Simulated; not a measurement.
# Tl8Ca4, PBE: a self-consistent calculation at fixed positions

Program: an electronic-structure code (development build), plane waves with its own PAW datasets. The cell is a known structure type with other elements put in, then strained and with its atoms displaced. It was generated, and needn't be a real material.

## Input

Lengths are in Å, energies in eV and positions fractional. Keys for the starting density, mixing and convergence are left out.

```yaml
crystal:
  lattice:
    - [6.256465, 0.035413, -0.034746]
    - [0.019423, 3.470915, 0.022502]
    - [-1.426952, 0.081759, 13.892676]
  atoms:
    - { symbol: Tl, position: [0.069136, 0.257305, 0.891496] }
    - { symbol: Tl, position: [0.941548, 0.761431, 0.107874] }
    - { symbol: Tl, position: [0.436517, 0.248338, 0.146469] }
    - { symbol: Tl, position: [0.548078, 0.747587, 0.861546] }
    - { symbol: Ca, position: [0.668668, 0.267198, 0.991527] }
    - { symbol: Ca, position: [0.321396, 0.784619, 0.002472] }
    - { symbol: Ca, position: [0.181137, 0.262585, 0.503395] }
    - { symbol: Ca, position: [0.823214, 0.745436, 0.491782] }
    - { symbol: Tl, position: [0.596981, 0.267668, 0.608381] }
    - { symbol: Tl, position: [0.395558, 0.763529, 0.385292] }
    - { symbol: Tl, position: [0.87772, 0.270973, 0.350588] }
    - { symbol: Tl, position: [0.114045, 0.741381, 0.641359] }
kpoints:
  mp_grid: { grid: [3, 5, 2], shift: [0.5, 0.0, 0.5] }
magnetization:
  spin_polarized: false
scf:
  occupations: { method: fermi_dirac }
  lower_state_search: "off"
hamiltonian:
  pseudopotentials: { kind: paw }
  xc: pbe
basis:
  ecutwfc: 420
```

## Result

- Free energy: -98809.3807 eV per cell, -8234.1151 eV per atom (its zero depends on the PAW datasets)
- Energy extrapolated to zero smearing: -98809.2652 eV per cell
- Valence electrons: 144
- k-points at the start of the run: 15
- Spin: not polarised

Electrons near each atom are the smooth valence density's integral over a sphere (radii in Å: Tl 1.40, Ca 1.40). The spheres may overlap, only waves up to 11 Å⁻¹ are summed, and the values aren't ionic charges.

| Atom | Electrons |
|---|---|
| Tl 1 | 11.40 |
| Tl 2 | 11.36 |
| Tl 3 | 11.42 |
| Tl 4 | 11.52 |
| Ca 5 | 9.13 |
| Ca 6 | 9.16 |
| Ca 7 | 9.07 |
| Ca 8 | 9.06 |
| Tl 9 | 11.37 |
| Tl 10 | 11.37 |
| Tl 11 | 11.44 |
| Tl 12 | 11.46 |

Long-wave Fourier components of the smooth valence density, as its integral over the cell times exp(-iG·r), in electrons:

| h k l | d, Å | Re | Im |
|---|---|---|---|
| 0 0 1 | 13.884 | 0.71 | -1.06 |
| 0 0 2 | 6.942 | 32.7 | 1.31 |
| 1 0 0 | 6.220 | -2.43 | -2.02 |
| 1 0 -1 | 5.919 | -11.4 | -0.68 |
| 1 0 1 | 5.461 | -5.49 | -1.16 |
| 1 0 -2 | 4.902 | 3.37 | 0.89 |
| 0 0 3 | 4.628 | 1.53 | 3.38 |
| 1 0 2 | 4.402 | -1.28 | -1.44 |
| 1 0 -3 | 3.921 | 0.54 | 2.81 |
| 1 0 3 | 3.535 | -0.86 | -0.73 |
| 0 0 4 | 3.471 | -32.5 | 0.47 |
| 0 1 0 | 3.470 | -1.50 | -0.03 |
| 0 1 1 | 3.377 | -1.13 | -1.22 |
| 0 1 -1 | 3.357 | 6.12 | 1.31 |

This state isn't known to be the ground state.
